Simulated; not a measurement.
# Pt2CdSr2, a composed functional: a self-consistent calculation at fixed positions

Program: an electronic-structure code (development build), plane waves with its own PAW datasets. The cell matches entry 2241454 of the Crystallography Open Database, at 0.976 times its volume per atom.

## Input

Lengths are in Å, energies in eV and positions fractional. Keys for the starting density, mixing and convergence are left out.

```yaml
crystal:
  lattice:
    - [-2.261386, 2.943581, 4.556597]
    - [4.522772, 0.0, 0.0]
    - [2.261386, 2.943581, -4.556597]
  atoms:
    - { symbol: Pt, position: [0.73034, 0.5, 0.73034] }
    - { symbol: Pt, position: [0.26966, 0.5, 0.26966] }
    - { symbol: Cd, position: [0.0, 0.0, 0.0] }
    - { symbol: Sr, position: [0.69995, 0.19995, 0.30005] }
    - { symbol: Sr, position: [0.30005, 0.80005, 0.69995] }
kpoints:
  mp_grid: { grid: [2, 3, 2], shift: [0, 0, 0] }
magnetization:
  spin_polarized: false
scf:
  occupations: { method: fermi_dirac }
hamiltonian:
  pseudopotentials: { kind: paw }
  xc:
    exchange: hjs_pbesol
    correlation: pbesol
    exx: { coeff: 0.195, omega: 0.219 }
basis:
  ecutwfc: 420
```

## Result

The hybrid ran on the mesh above. Its free energy and density were then corrected to a 4×5×4 mesh, by adding the change that a PBEsol run showed between the two meshes.

- Free energy: -40043.4908 eV per cell, -8008.6982 eV per atom (its zero depends on the PAW datasets)
- Valence electrons: 76
- k-points at the start of the run: 6
- Spin: not polarised

Electrons near each atom are the smooth valence density's integral over a sphere (radii in Å: Pt 1.40, Cd 1.40, Sr 1.40). The spheres may overlap, only waves up to 11 Å⁻¹ are summed, and the values aren't ionic charges.

| Atom | Electrons |
|---|---|
| Pt 1 | 17.00 |
| Pt 2 | 17.00 |
| Cd 3 | 18.90 |
| Sr 4 | 8.08 |
| Sr 5 | 8.08 |

Long-wave Fourier components of the smooth valence density, as its integral over the cell times exp(-iG·r), in electrons:

| h k l | d, Å | Re | Im |
|---|---|---|---|
| 0 0 1 | 4.945 | 8.91 | 0.00 |
| 1 0 0 | 4.945 | 8.91 | 0.00 |
| 1 0 -1 | 4.557 | 34.6 | 0.00 |
| 0 1 0 | 4.051 | -7.55 | 0.00 |
| 1 -1 -1 | 4.051 | -7.55 | 0.00 |
| 0 1 1 | 3.587 | 6.86 | 0.00 |
| 1 -1 0 | 3.587 | 6.86 | 0.00 |
| 1 0 1 | 2.944 | 1.60 | 0.00 |
| 0 1 -1 | 2.818 | 22.3 | 0.00 |
| 1 1 0 | 2.818 | 22.3 | 0.00 |
| 1 -1 -2 | 2.818 | 22.3 | 0.00 |
| 2 -1 -1 | 2.818 | 22.3 | 0.00 |
| 1 0 -2 | 2.700 | 16.6 | 0.00 |
| 2 0 -1 | 2.700 | 16.6 | 0.00 |

This state isn't known to be the ground state.
